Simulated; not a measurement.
# Tl2Ga2S4, PBE: a self-consistent calculation at fixed positions

Program: an electronic-structure code (development build), plane waves with its own PAW datasets. The cell is a known structure type with other elements put in, then strained and with its atoms displaced. It was generated, and needn't be a real material.

## Input

Lengths are in Å, energies in eV and positions fractional. Keys for the starting density, mixing and convergence are left out.

```yaml
crystal:
  lattice:
    - [0.051017, 0.03363, 6.22997]
    - [4.032197, -3.964901, 3.125895]
    - [3.867921, 3.851642, -3.061871]
  atoms:
    - { symbol: Tl, position: [0.239666, 0.998567, 0.977244] }
    - { symbol: Tl, position: [0.734325, 0.012555, 0.049309] }
    - { symbol: Ga, position: [0.747522, 0.480507, 0.488117] }
    - { symbol: Ga, position: [0.216793, 0.52523, 0.506597] }
    - { symbol: S, position: [0.725901, 0.467817, 0.857402] }
    - { symbol: S, position: [0.180955, 0.140957, 0.477173] }
    - { symbol: S, position: [0.308692, 0.512115, 0.197309] }
    - { symbol: S, position: [0.806625, 0.869694, 0.43204] }
kpoints:
  mp_grid: { grid: [4, 3, 4], shift: [0.0, 0.0, 0.5] }
magnetization:
  spin_polarized: false
scf:
  occupations: { method: fermi_dirac }
  lower_state_search: "off"
hamiltonian:
  pseudopotentials: { kind: paw }
  xc: pbe
basis:
  ecutwfc: 420
```

## Result

- Free energy: -34065.0870 eV per cell, -4258.1359 eV per atom (its zero depends on the PAW datasets)
- Energy extrapolated to zero smearing: -34065.0852 eV per cell
- Valence electrons: 76
- k-points at the start of the run: 24
- Spin: not polarised

Electrons near each atom are the smooth valence density's integral over a sphere (radii in Å: Tl 1.40, Ga 1.40, S 1.32). The spheres may overlap, only waves up to 11 Å⁻¹ are summed, and the values aren't ionic charges.

| Atom | Electrons |
|---|---|
| Tl 1 | 11.19 |
| Tl 2 | 11.28 |
| Ga 3 | 11.84 |
| Ga 4 | 11.98 |
| S 5 | 5.16 |
| S 6 | 5.16 |
| S 7 | 5.31 |
| S 8 | 5.27 |

Long-wave Fourier components of the smooth valence density, as the integral over the cell of the density times exp(-iG·r), in electrons:

| h k l | d, Å | Re | Im |
|---|---|---|---|
| 0 1 0 | 5.649 | -4.57 | -1.16 |
| 0 0 1 | 5.488 | -6.74 | -5.41 |
| 1 1 0 | 4.931 | 1.02 | -0.06 |
| 1 0 0 | 4.905 | 2.88 | 0.65 |
| 1 1 -1 | 4.853 | -6.37 | -1.96 |
| 1 0 -1 | 4.852 | -5.97 | 0.48 |
| 0 1 1 | 3.948 | 30.2 | -2.64 |
| 0 1 -1 | 3.924 | 27.6 | 0.79 |
| 2 1 -1 | 3.115 | -21.0 | -7.60 |
| 1 2 0 | 3.110 | -10.6 | -0.16 |
| 1 -1 0 | 3.091 | 0.85 | -0.34 |
| 1 2 -1 | 3.084 | 7.81 | -1.18 |
| 1 -1 -1 | 3.083 | -8.51 | 0.99 |
| 1 1 1 | 3.068 | 9.92 | -0.66 |

This state isn't known to be the ground state.
